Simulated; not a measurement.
# Ge2Ho, PBE: a self-consistent calculation at fixed positions

Program: an electronic-structure code (development build), plane waves with its own PAW datasets. The cell is a known structure type with other elements put in, then strained and with its atoms displaced. It was generated, and needn't be a real material.

## Input

Lengths are in Å, energies in eV and positions fractional. Keys for the starting density, mixing and convergence are left out.

```yaml
crystal:
  lattice:
    - [2.015201, 3.490694, -5.0e-05]
    - [-2.01466, 3.490381, -0.000245]
    - [0.00021, -0.000184, 4.337275]
  atoms:
    - { symbol: Ge, position: [0.343628, 0.332043, 0.485249] }
    - { symbol: Ge, position: [0.656552, 0.702653, 0.518606] }
    - { symbol: Ho, position: [0.999652, 0.979049, 0.020727] }
kpoints:
  mp_grid: { grid: [5, 5, 4], shift: [0.0, 0.0, 0.0] }
magnetization:
  spin_polarized: false
scf:
  occupations: { method: fermi_dirac }
  lower_state_search: "off"
hamiltonian:
  pseudopotentials: { kind: paw }
  xc: pbe
basis:
  ecutwfc: 420
```

## Result

- Free energy: -19907.9813 eV per cell, -6635.9938 eV per atom (its zero depends on the PAW datasets)
- Energy extrapolated to zero smearing: -19907.6585 eV per cell
- Valence electrons: 49
- k-points at the start of the run: 51
- Spin: not polarised

Electrons near each atom are the smooth valence density's integral over a sphere (radii in Å: Ge 1.40, Ho 1.40). The spheres may overlap, only waves up to 11 Å⁻¹ are summed, and the values aren't ionic charges.

| Atom | Electrons |
|---|---|
| Ge 1 | 13.37 |
| Ge 2 | 13.37 |
| Ho 3 | 18.97 |

Long-wave Fourier components of the smooth valence density, as its integral over the cell times exp(-iG·r), in electrons:

| h k l | d, Å | Re | Im |
|---|---|---|---|
| 0 0 1 | 4.337 | -6.34 | -1.89 |
| 1 1 0 | 3.490 | 3.37 | 3.26 |
| 1 0 0 | 3.490 | 3.24 | 0.04 |
| 0 1 0 | 3.490 | 6.52 | 2.88 |
| 1 1 -1 | 2.719 | 20.4 | 2.50 |
| 1 0 1 | 2.719 | 21.0 | -1.73 |
| 1 1 1 | 2.719 | 24.1 | -1.36 |
| 0 1 -1 | 2.719 | 21.1 | 2.42 |
| 1 0 -1 | 2.719 | 24.2 | 1.81 |
| 0 1 1 | 2.719 | 18.0 | -0.64 |
| 0 0 2 | 2.169 | 25.1 | -3.02 |
| 2 1 0 | 2.015 | 24.0 | -0.32 |
| 1 2 0 | 2.015 | 23.3 | -0.63 |
| 1 -1 0 | 2.015 | 23.8 | 0.33 |

This state isn't known to be the ground state.
